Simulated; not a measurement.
# Ga10Ta4, r2SCAN: a self-consistent calculation at fixed positions

Program: an electronic-structure code (development build), plane waves with its own PAW datasets. The cell is a known structure type with other elements put in, then strained and with its atoms displaced. It was generated, and needn't be a real material.

## Input

Lengths are in Å, energies in eV and positions fractional. Keys for the starting density, mixing and convergence are left out.

```yaml
crystal:
  lattice:
    - [8.963296, -0.171408, -0.058408]
    - [-0.171408, 9.122596, -0.120915]
    - [-0.017863, -0.03698, 2.857643]
  atoms:
    - { symbol: Ga, position: [0.530336, 0.981211, 0.051312] }
    - { symbol: Ga, position: [0.994373, 0.502425, 0.078129] }
    - { symbol: Ga, position: [0.219219, 0.043509, 0.074268] }
    - { symbol: Ga, position: [0.906659, 0.199888, 0.940652] }
    - { symbol: Ga, position: [0.804179, 0.949177, 0.970343] }
    - { symbol: Ga, position: [0.032486, 0.797125, 0.022218] }
    - { symbol: Ga, position: [0.722024, 0.449695, 0.010104] }
    - { symbol: Ga, position: [0.417287, 0.280441, 0.891439] }
    - { symbol: Ga, position: [0.320518, 0.574645, 0.950906] }
    - { symbol: Ga, position: [0.590028, 0.711533, 0.940892] }
    - { symbol: Ta, position: [0.665779, 0.180106, 0.447934] }
    - { symbol: Ta, position: [0.818123, 0.688052, 0.545099] }
    - { symbol: Ta, position: [0.341043, 0.835525, 0.548835] }
    - { symbol: Ta, position: [0.17622, 0.334793, 0.499312] }
kpoints:
  mp_grid: { grid: [2, 2, 6], shift: [0.5, 0.5, 0.0] }
magnetization:
  spin_polarized: false
scf:
  occupations: { method: fermi_dirac }
  lower_state_search: "off"
hamiltonian:
  pseudopotentials: { kind: paw }
  xc: r2scan
basis:
  ecutwfc: 500
```

## Result

- Free energy: -77679.5801 eV per cell, -5548.5414 eV per atom (its zero depends on the PAW datasets)
- Energy extrapolated to zero smearing: -77679.4960 eV per cell
- Valence electrons: 182
- k-points at the start of the run: 12
- Spin: not polarised

Electrons near each atom are the smooth valence density's integral over a sphere (radii in Å: Ga 1.40, Ta 1.40). The spheres may overlap, only waves up to 11 Å⁻¹ are summed, and the values aren't ionic charges.

| Atom | Electrons |
|---|---|
| Ga 1 | 12.69 |
| Ga 2 | 12.35 |
| Ga 3 | 12.12 |
| Ga 4 | 12.26 |
| Ga 5 | 12.38 |
| Ga 6 | 12.27 |
| Ga 7 | 12.23 |
| Ga 8 | 12.21 |
| Ga 9 | 12.10 |
| Ga 10 | 12.47 |
| Ta 11 | 11.44 |
| Ta 12 | 11.64 |
| Ta 13 | 11.41 |
| Ta 14 | 11.26 |

Long-wave Fourier components of the smooth valence density, as its integral over the cell times exp(-iG·r), in electrons:

| h k l | d, Å | Re | Im |
|---|---|---|---|
| 0 1 0 | 9.115 | 3.51 | 4.09 |
| 1 0 0 | 8.958 | -1.71 | 8.58 |
| 1 -1 0 | 6.515 | -6.83 | 1.33 |
| 1 1 0 | 6.271 | -12.8 | 0.91 |
| 0 2 0 | 4.558 | -4.78 | 2.01 |
| 2 0 0 | 4.479 | -10.7 | 9.31 |
| 1 -2 0 | 4.126 | -6.67 | -4.47 |
| 2 -1 0 | 4.082 | 2.98 | -7.59 |
| 1 2 0 | 4.001 | 10.6 | 0.04 |
| 2 1 0 | 3.961 | -1.42 | 4.08 |
| 2 -2 0 | 3.257 | -16.9 | -7.32 |
| 2 2 0 | 3.135 | -13.4 | 0.30 |
| 0 3 0 | 3.038 | 0.44 | 5.53 |
| 3 0 0 | 2.986 | 9.22 | 5.19 |

This state isn't known to be the ground state.
